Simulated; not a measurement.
# F6ZrCu, PBEsol with spin-orbit coupling: a self-consistent calculation at fixed positions

Program: an electronic-structure code (development build), plane waves with its own PAW datasets. The cell is a known structure type with other elements put in, at an estimated volume. It was generated, and needn't be a real material.

## Input

Lengths are in Å, energies in eV and positions fractional. Keys for the starting density, mixing and convergence are left out.

```yaml
crystal:
  lattice:
    - [0.0, 4.08145, 4.08145]
    - [4.08145, 0.0, 4.08145]
    - [4.08145, 4.08145, 0.0]
  atoms:
    - { symbol: F, position: [0.24575, 0.75425, 0.24575] }
    - { symbol: F, position: [0.24575, 0.75425, 0.75425] }
    - { symbol: F, position: [0.75425, 0.24575, 0.75425] }
    - { symbol: F, position: [0.75425, 0.24575, 0.24575] }
    - { symbol: F, position: [0.24575, 0.24575, 0.75425] }
    - { symbol: F, position: [0.75425, 0.75425, 0.24575] }
    - { symbol: Zr, position: [0.0, 0.0, 0.0] }
    - { symbol: Cu, position: [0.5, 0.5, 0.5], spin: 1, spin_axis: [0.0, 0.70711, 0.70711] }
kpoints:
  mp_grid: { grid: [4, 4, 4], shift: [0.0, 0.0, 0.0] }
magnetization:
  noncollinear: true
  spin_orbit: true
scf:
  occupations: { method: fermi_dirac }
hamiltonian:
  pseudopotentials: { kind: paw_fr }
  xc: pbesol
basis:
  ecutwfc: 420
```

## Result

- Free energy: -15527.2397 eV per cell, -1940.9050 eV per atom (its zero depends on the PAW datasets)
- Energy extrapolated to zero smearing: -15527.1822 eV per cell
- Valence electrons: 73
- k-points at the start of the run: 18
- Spin: spinor wavefunctions
- Total spin moment of the cell: about (0.0, 0.7, 0.7) μB

Electrons near each atom are the smooth valence density's integral over a sphere (radii in Å: F 0.96, Zr 1.40, Cu 1.40). The spheres may overlap, only waves up to 11 Å⁻¹ are summed, and the values aren't ionic charges. The spin moments are the program's own, under a smooth weight round each atom that overlaps its neighbours', so an atom can show some of a neighbour's spin and they needn't add up to the total.

| Atom | Electrons | Spin moment (x, y, z), μB |
|---|---|---|
| F 1 | 6.72 | 0.00, 0.04, 0.04 |
| F 2 | 6.72 | 0.00, 0.04, 0.04 |
| F 3 | 6.72 | 0.00, 0.04, 0.04 |
| F 4 | 6.72 | 0.00, 0.04, 0.04 |
| F 5 | 6.72 | 0.00, 0.04, 0.04 |
| F 6 | 6.72 | 0.00, 0.04, 0.04 |
| Zr 7 | 10.52 | 0.00, 0.01, 0.01 |
| Cu 8 | 18.32 | 0.00, 0.54, 0.54 |

Long-wave Fourier components of the smooth valence density, as its integral over the cell times exp(-iG·r), in electrons:

| h k l | d, Å | Re | Im |
|---|---|---|---|
| 0 0 1 | 4.713 | -7.16 | 0.00 |
| 0 1 0 | 4.713 | -7.16 | 0.00 |
| 1 0 0 | 4.713 | -7.16 | 0.00 |
| 1 1 1 | 4.713 | -7.16 | 0.00 |
| 0 1 1 | 4.081 | 35.8 | 0.00 |
| 1 0 1 | 4.081 | 35.8 | 0.00 |
| 1 1 0 | 4.081 | 35.8 | 0.00 |
| 0 1 -1 | 2.886 | 8.94 | 0.00 |
| 1 0 -1 | 2.886 | 8.94 | 0.00 |
| 1 1 2 | 2.886 | 8.94 | 0.00 |
| 1 2 1 | 2.886 | 8.94 | 0.00 |
| 1 -1 0 | 2.886 | 8.94 | 0.00 |
| 2 1 1 | 2.886 | 8.94 | 0.00 |
| 0 1 2 | 2.461 | -8.74 | 0.00 |

This state isn't known to be the ground state.
